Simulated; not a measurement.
# Th2O2Te2, r2SCAN: a self-consistent calculation at fixed positions

Program: an electronic-structure code (development build), plane waves with its own PAW datasets. The cell matches entry 9009187 of the Crystallography Open Database, at 0.962 times its volume per atom.

## Input

Lengths are in Å, energies in eV and positions fractional. Keys for the starting density, mixing and convergence are left out.

```yaml
crystal:
  lattice:
    - [4.06498022, 0.0, 0.0]
    - [0.0, 4.06498022, 0.0]
    - [0.0, 0.0, 7.45180566]
  atoms:
    - { symbol: Th, position: [0.0, 0.5, 0.18] }
    - { symbol: Th, position: [0.5, 0.0, 0.82] }
    - { symbol: O, position: [0.0, 0.0, 0.0] }
    - { symbol: O, position: [0.5, 0.5, 0.0] }
    - { symbol: Te, position: [0.0, 0.5, 0.63] }
    - { symbol: Te, position: [0.5, 0.0, 0.37] }
kpoints:
  mp_grid: { grid: [5, 5, 3], shift: [0.5, 0.5, 0.0] }
magnetization:
  spin_polarized: false
scf:
  occupations: { method: fermi_dirac, width: 0.0156 }
  lower_state_search: "off"
hamiltonian:
  pseudopotentials: { kind: paw }
  xc: r2scan
basis:
  ecutwfc: 500
```

## Result

- Free energy: -41627.7975 eV per cell, -6937.9662 eV per atom (its zero depends on the PAW datasets)
- Energy extrapolated to zero smearing: -41627.7975 eV per cell
- Valence electrons: 68
- k-points at the start of the run: 12
- Spin: not polarised

Electrons near each atom are the smooth valence density's integral over a sphere (radii in Å: Th 1.40, O 0.95, Te 1.40). The spheres may overlap, only waves up to 11 Å⁻¹ are summed, and the values aren't ionic charges.

| Atom | Electrons |
|---|---|
| Th 1 | 8.52 |
| Th 2 | 8.52 |
| O 3 | 5.76 |
| O 4 | 5.76 |
| Te 5 | 14.36 |
| Te 6 | 14.36 |

Long-wave Fourier components of the smooth valence density, as its integral over the cell times exp(-iG·r), in electrons:

| h k l | d, Å | Re | Im |
|---|---|---|---|
| 0 0 1 | 7.452 | -0.14 | 0.00 |
| 0 0 2 | 3.726 | 1.53 | 0.00 |
| 0 1 1 | 3.569 | 0.00 | -6.49 |
| 0 1 -1 | 3.569 | 0.00 | 6.49 |
| 1 0 1 | 3.569 | 0.00 | 6.49 |
| 1 0 -1 | 3.569 | 0.00 | -6.49 |
| 1 1 0 | 2.874 | -16.3 | 0.00 |
| 1 -1 0 | 2.874 | -16.3 | 0.00 |
| 0 1 2 | 2.747 | 0.00 | 22.2 |
| 0 1 -2 | 2.747 | 0.00 | -22.2 |
| 1 0 2 | 2.747 | 0.00 | -22.2 |
| 1 0 -2 | 2.747 | 0.00 | 22.2 |
| 1 1 1 | 2.682 | 17.5 | 0.00 |
| 1 1 -1 | 2.682 | 17.5 | 0.00 |

This state isn't known to be the ground state.
